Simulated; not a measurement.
# F6CdTi, r2SCAN: a self-consistent calculation at fixed positions

Program: an electronic-structure code (development build), plane waves with its own PAW datasets. The cell is strained, with displaced atoms. It was generated, and needn't be a real material.

## Input

Lengths are in Å, energies in eV and positions fractional. Keys for the starting density, mixing and convergence are left out.

```yaml
crystal:
  lattice:
    - [5.47274, -0.01754, 0.06687]
    - [-2.75156, 4.757406, -0.031309]
    - [-2.682423, 1.593815, 4.56125]
  atoms:
    - { symbol: F, position: [0.451815, 0.987219, 0.208711] }
    - { symbol: F, position: [0.00187, 0.218653, 0.180167] }
    - { symbol: F, position: [0.746457, 0.626884, 0.190721] }
    - { symbol: F, position: [0.613918, 0.049873, 0.786866] }
    - { symbol: F, position: [0.961811, 0.809003, 0.826242] }
    - { symbol: F, position: [0.217738, 0.36794, 0.8129] }
    - { symbol: Cd, position: [0.022405, 0.024111, 0.018646] }
    - { symbol: Ti, position: [0.514442, 0.501521, 0.487449] }
kpoints:
  mp_grid: { grid: [4, 4, 4], shift: [0.5, 0.0, 0.5] }
magnetization:
  spin_polarized: true
scf:
  occupations: { method: cold, width: 0.0409 }
hamiltonian:
  pseudopotentials: { kind: paw }
  xc: r2scan
basis:
  ecutwfc: 500
```

## Result

- Free energy: -15625.9303 eV per cell, -1953.2413 eV per atom (its zero depends on the PAW datasets)
- Energy extrapolated to zero smearing: -15625.9303 eV per cell
- Valence electrons: 74
- k-points at the start of the run: 32
- Spin: collinear
- Total spin moment of the cell: about 0.0 μB

Electrons near each atom are the smooth valence density's integral over a sphere (radii in Å: F 0.96, Cd 1.40, Ti 1.40). The spheres may overlap, only waves up to 11 Å⁻¹ are summed, and the values aren't ionic charges. The spin moments are the program's own, from other spheres that don't overlap.

| Atom | Electrons | Spin moment, μB |
|---|---|---|
| F 1 | 6.66 | -0.06 |
| F 2 | 6.80 | -0.17 |
| F 3 | 6.71 | -0.09 |
| F 4 | 6.70 | -0.06 |
| F 5 | 6.80 | -0.15 |
| F 6 | 6.83 | -0.15 |
| Cd 7 | 20.71 | -0.35 |
| Ti 8 | 9.96 | 0.87 |

Long-wave Fourier components of the smooth valence density, as the integral over the cell of the density times exp(-iG·r), in electrons:

| h k l | d, Å | Re | Im |
|---|---|---|---|
| 0 0 1 | 4.593 | 20.9 | -2.73 |
| 1 0 0 | 4.503 | 9.95 | 2.40 |
| 0 1 0 | 4.488 | 14.5 | -4.24 |
| 1 -1 -1 | 4.465 | 12.1 | 2.84 |
| 1 -1 0 | 3.952 | 24.7 | 2.30 |
| 0 1 1 | 3.912 | 24.3 | -3.01 |
| 1 0 -1 | 3.858 | 22.2 | -2.97 |
| 1 0 1 | 2.814 | 25.5 | -0.66 |
| 0 1 -1 | 2.787 | 20.4 | -2.05 |
| 1 -1 -2 | 2.762 | 19.5 | -2.11 |
| 1 -2 -1 | 2.748 | 3.94 | -0.83 |
| 2 -1 -1 | 2.736 | 5.60 | -2.51 |
| 1 1 0 | 2.732 | 4.60 | -2.80 |
| 1 -1 1 | 2.406 | 5.26 | 0.47 |

This state isn't known to be the ground state.
